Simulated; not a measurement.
# Cu2Br4, PBE0: a self-consistent calculation at fixed positions

Program: an electronic-structure code (development build), plane waves with its own PAW datasets. The cell is a known structure type with other elements put in, then strained and with its atoms displaced. It was generated, and needn't be a real material.

## Input

Lengths are in Å, energies in eV and positions fractional. Keys for the starting density, mixing and convergence are left out.

```yaml
crystal:
  lattice:
    - [2.269372, 3.291886, -0.123806]
    - [2.34888, -3.346091, 0.08744]
    - [0.096952, 0.383943, -11.881087]
  atoms:
    - { symbol: Cu, position: [0.394447, 0.756072, 0.006774], spin: 1.0 }
    - { symbol: Cu, position: [0.623312, 0.25956, 0.501675], spin: -1.0 }
    - { symbol: Br, position: [0.067168, 0.885939, 0.86372] }
    - { symbol: Br, position: [0.044491, 0.009293, 0.34783] }
    - { symbol: Br, position: [0.371964, 0.636944, 0.607044] }
    - { symbol: Br, position: [0.753332, 0.469725, 0.102286] }
kpoints:
  mp_grid: { grid: [5, 5, 2], shift: [0, 0, 0] }
magnetization:
  spin_polarized: true
scf:
  occupations: { method: fermi_dirac, width: 0.0546 }
hamiltonian:
  pseudopotentials: { kind: paw }
  xc: pbe0
basis:
  ecutwfc: 420
```

## Result

- Free energy: -24389.2620 eV per cell, -4064.8770 eV per atom (its zero depends on the PAW datasets)
- Energy extrapolated to zero smearing: -24389.2620 eV per cell
- Valence electrons: 66
- k-points at the start of the run: 26
- Spin: collinear
- Total spin moment of the cell: about 0.0 μB

Electrons near each atom are the smooth valence density's integral over a sphere (radii in Å: Cu 1.40, Br 1.40). The spheres may overlap, only waves up to 11 Å⁻¹ are summed, and the values aren't ionic charges. The spin moments are the program's own, from other spheres that don't overlap.

| Atom | Electrons | Spin moment, μB |
|---|---|---|
| Cu 1 | 18.05 | 0.55 |
| Cu 2 | 17.88 | -0.57 |
| Br 3 | 6.03 | 0.16 |
| Br 4 | 5.92 | -0.22 |
| Br 5 | 6.05 | -0.10 |
| Br 6 | 6.05 | 0.14 |

Long-wave Fourier components of the smooth valence density, as the integral over the cell of the density times exp(-iG·r), in electrons:

| h k l | d, Å | Re | Im |
|---|---|---|---|
| 0 0 1 | 11.862 | 0.63 | -0.85 |
| 0 0 2 | 5.931 | 34.8 | -1.68 |
| 0 0 3 | 3.954 | 0.76 | -0.48 |
| 0 1 0 | 3.832 | 0.05 | 4.77 |
| 1 0 0 | 3.745 | -18.8 | -0.33 |
| 0 1 -1 | 3.671 | 3.65 | 30.3 |
| 1 0 1 | 3.624 | 4.96 | -17.2 |
| 0 1 1 | 3.622 | -3.27 | 29.5 |
| 1 0 -1 | 3.521 | -2.50 | -14.0 |
| 1 -1 0 | 3.313 | -15.8 | -3.59 |
| 0 1 -2 | 3.253 | -3.92 | -10.4 |
| 1 -1 1 | 3.246 | -2.78 | 14.9 |
| 1 0 2 | 3.241 | -21.7 | 11.4 |
| 0 1 2 | 3.186 | -2.10 | 10.4 |

This state isn't known to be the ground state.
